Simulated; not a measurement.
# Li2Be2B2O6F, PBE: a self-consistent calculation at fixed positions

Program: an electronic-structure code (development build), plane waves with its own PAW datasets. The cell is a crystal's, with a point defect. It was generated, and needn't be a real material.

## Input

Lengths are in Å, energies in eV and positions fractional. Keys for the starting density, mixing and convergence are left out.

```yaml
crystal:
  lattice:
    - [5.014266, 0.010093, 0.00553]
    - [2.46989, 4.311264, 0.024908]
    - [1.98287, 1.600315, 5.783066]
  atoms:
    - { symbol: Li, position: [0.753409, 0.115305, 0.161977] }
    - { symbol: Li, position: [0.297337, 0.820658, 0.865373] }
    - { symbol: Be, position: [0.360126, 0.795441, 0.30134] }
    - { symbol: Be, position: [0.674519, 0.283226, 0.639884] }
    - { symbol: B, position: [0.064665, 0.396591, 0.279809] }
    - { symbol: B, position: [0.907009, 0.63474, 0.732777] }
    - { symbol: O, position: [0.181901, 0.6944, 0.197685] }
    - { symbol: O, position: [0.864119, 0.319099, 0.770768] }
    - { symbol: O, position: [0.299326, 0.147652, 0.269472] }
    - { symbol: O, position: [0.607284, 0.882636, 0.774904] }
    - { symbol: O, position: [0.224734, 0.609432, 0.656245] }
    - { symbol: O, position: [0.781282, 0.379448, 0.330167] }
    - { symbol: F, position: [0.686347, 0.720472, 0.471622] }
kpoints:
  mp_grid: { grid: [4, 4, 3], shift: [0.0, 0.0, 0.5] }
magnetization:
  spin_polarized: false
scf:
  occupations: { method: fermi_dirac }
  lower_state_search: "off"
hamiltonian:
  pseudopotentials: { kind: paw }
  xc: pbe
basis:
  ecutwfc: 420
```

## Result

- Free energy: -5125.7824 eV per cell, -394.2910 eV per atom (its zero depends on the PAW datasets)
- Energy extrapolated to zero smearing: -5125.6850 eV per cell
- Valence electrons: 59
- k-points at the start of the run: 26
- Spin: not polarised

Electrons near each atom are the smooth valence density's integral over a sphere (radii in Å: Li 1.40, Be 1.31, B 1.15, O 0.95, F 0.96). The spheres may overlap, only waves up to 11 Å⁻¹ are summed, and the values aren't ionic charges.

| Atom | Electrons |
|---|---|
| Li 1 | 2.97 |
| Li 2 | 4.21 |
| Be 3 | 3.39 |
| Be 4 | 3.01 |
| B 5 | 5.18 |
| B 6 | 4.12 |
| O 7 | 5.74 |
| O 8 | 5.77 |
| O 9 | 6.09 |
| O 10 | 5.80 |
| O 11 | 5.74 |
| O 12 | 5.84 |
| F 13 | 6.69 |

Long-wave Fourier components of the smooth valence density, as its integral over the cell times exp(-iG·r), in electrons:

| h k l | d, Å | Re | Im |
|---|---|---|---|
| 0 0 1 | 5.773 | -8.51 | -1.57 |
| 1 0 0 | 4.292 | 0.88 | 3.40 |
| 0 1 0 | 4.145 | -5.74 | 6.03 |
| 1 1 1 | 4.129 | 4.73 | 2.78 |
| 1 1 0 | 3.954 | -2.75 | -6.69 |
| 0 1 1 | 3.906 | -0.21 | -3.62 |
| 1 0 1 | 3.736 | -4.26 | -6.67 |
| 1 0 -1 | 3.212 | 6.57 | -3.79 |
| 0 1 -1 | 3.003 | 11.2 | -2.62 |
| 1 1 2 | 2.970 | 12.9 | -5.09 |
| 0 0 2 | 2.886 | -18.9 | 2.65 |
| 1 1 -1 | 2.781 | 4.56 | 3.79 |
| 0 1 2 | 2.743 | 3.71 | 8.24 |
| 1 0 2 | 2.590 | -11.2 | 1.85 |

This state isn't known to be the ground state.
